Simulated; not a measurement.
# C2I6, a composed functional: a self-consistent calculation at fixed positions

Program: an electronic-structure code (development build), plane waves with its own PAW datasets. The system is an isolated atom, molecule or cluster in a periodic box.

## Input

Lengths are in Å, energies in eV and positions fractional. Keys for the starting density, mixing and convergence are left out.

```yaml
crystal:
  lattice:
    - [12.355394, 0.0, 0.0]
    - [0.0, 11.564729, 0.0]
    - [0.0, 0.0, 11.846467]
  atoms:
    - { symbol: C, position: [0.47812013, 0.479326831, 0.558041239], spin: 0.125 }
    - { symbol: C, position: [0.518216644, 0.522558837, 0.440523905], spin: 0.125 }
    - { symbol: I, position: [0.313005574, 0.422601415, 0.545521214], spin: 0.125 }
    - { symbol: I, position: [0.487770441, 0.610935493, 0.686402192], spin: 0.125 }
    - { symbol: I, position: [0.573365225, 0.331932832, 0.617055912], spin: 0.125 }
    - { symbol: I, position: [0.426378773, 0.668067168, 0.379740535], spin: 0.125 }
    - { symbol: I, position: [0.686994426, 0.576483286, 0.451138273], spin: 0.125 }
    - { symbol: I, position: [0.51230011, 0.390038675, 0.313597808], spin: 0.125 }
kpoints:
  mp_grid: { grid: [1, 1, 1], shift: [0.0, 0.0, 0.0] }
magnetization:
  spin_polarized: true
scf:
  occupations: { method: fermi_dirac }
hamiltonian:
  pseudopotentials: { kind: paw }
  xc: { exchange: { rpbe: 0.57, b88: 0.43 }, correlation: lda }
basis:
  ecutwfc: 420
total_charge: -1
```

## Result

- Free energy: -46042.4514 eV per cell, -5755.3064 eV per atom (its zero depends on the PAW datasets)
- Energy extrapolated to zero smearing: -46042.3474 eV per cell
- Valence electrons: 111
- k-points at the start of the run: 1
- Spin: collinear
- Total spin moment of the cell: about 0.4 μB

Electrons near each atom are the smooth valence density's integral over a sphere (radii in Å: C 1.06, I 1.40). The spheres may overlap, only waves up to 11 Å⁻¹ are summed, and the values aren't ionic charges. The spin moments are the program's own, from other spheres that don't overlap.

| Atom | Electrons | Spin moment, μB |
|---|---|---|
| C 1 | 3.95 | 0.04 |
| C 2 | 3.96 | 0.04 |
| I 3 | 15.17 | 0.01 |
| I 4 | 15.16 | 0.01 |
| I 5 | 15.15 | 0.01 |
| I 6 | 15.16 | 0.01 |
| I 7 | 15.16 | 0.01 |
| I 8 | 15.17 | 0.01 |

Long-wave Fourier components of the smooth valence density, as its integral over the cell times exp(-iG·r), in electrons:

| h k l | d, Å | Re | Im |
|---|---|---|---|
| 1 0 0 | 12.355 | -82.8 | -0.08 |
| 0 0 1 | 11.847 | -75.5 | -0.59 |
| 0 1 0 | 11.565 | -78.0 | 0.04 |
| 1 0 1 | 8.551 | 53.1 | 0.41 |
| 1 0 -1 | 8.551 | 50.0 | -0.28 |
| 1 1 0 | 8.443 | 56.2 | -0.03 |
| 1 -1 0 | 8.443 | 56.0 | 0.10 |
| 0 1 1 | 8.275 | 58.8 | 0.73 |
| 0 1 -1 | 8.275 | 49.4 | -0.25 |
| 1 1 1 | 6.876 | -36.6 | -0.49 |
| 1 1 -1 | 6.876 | -26.9 | 0.04 |
| 1 -1 1 | 6.876 | -42.9 | -0.22 |
| 1 -1 -1 | 6.876 | -33.9 | 0.40 |
| 2 0 0 | 6.178 | 32.6 | 0.16 |

This state isn't known to be the ground state.
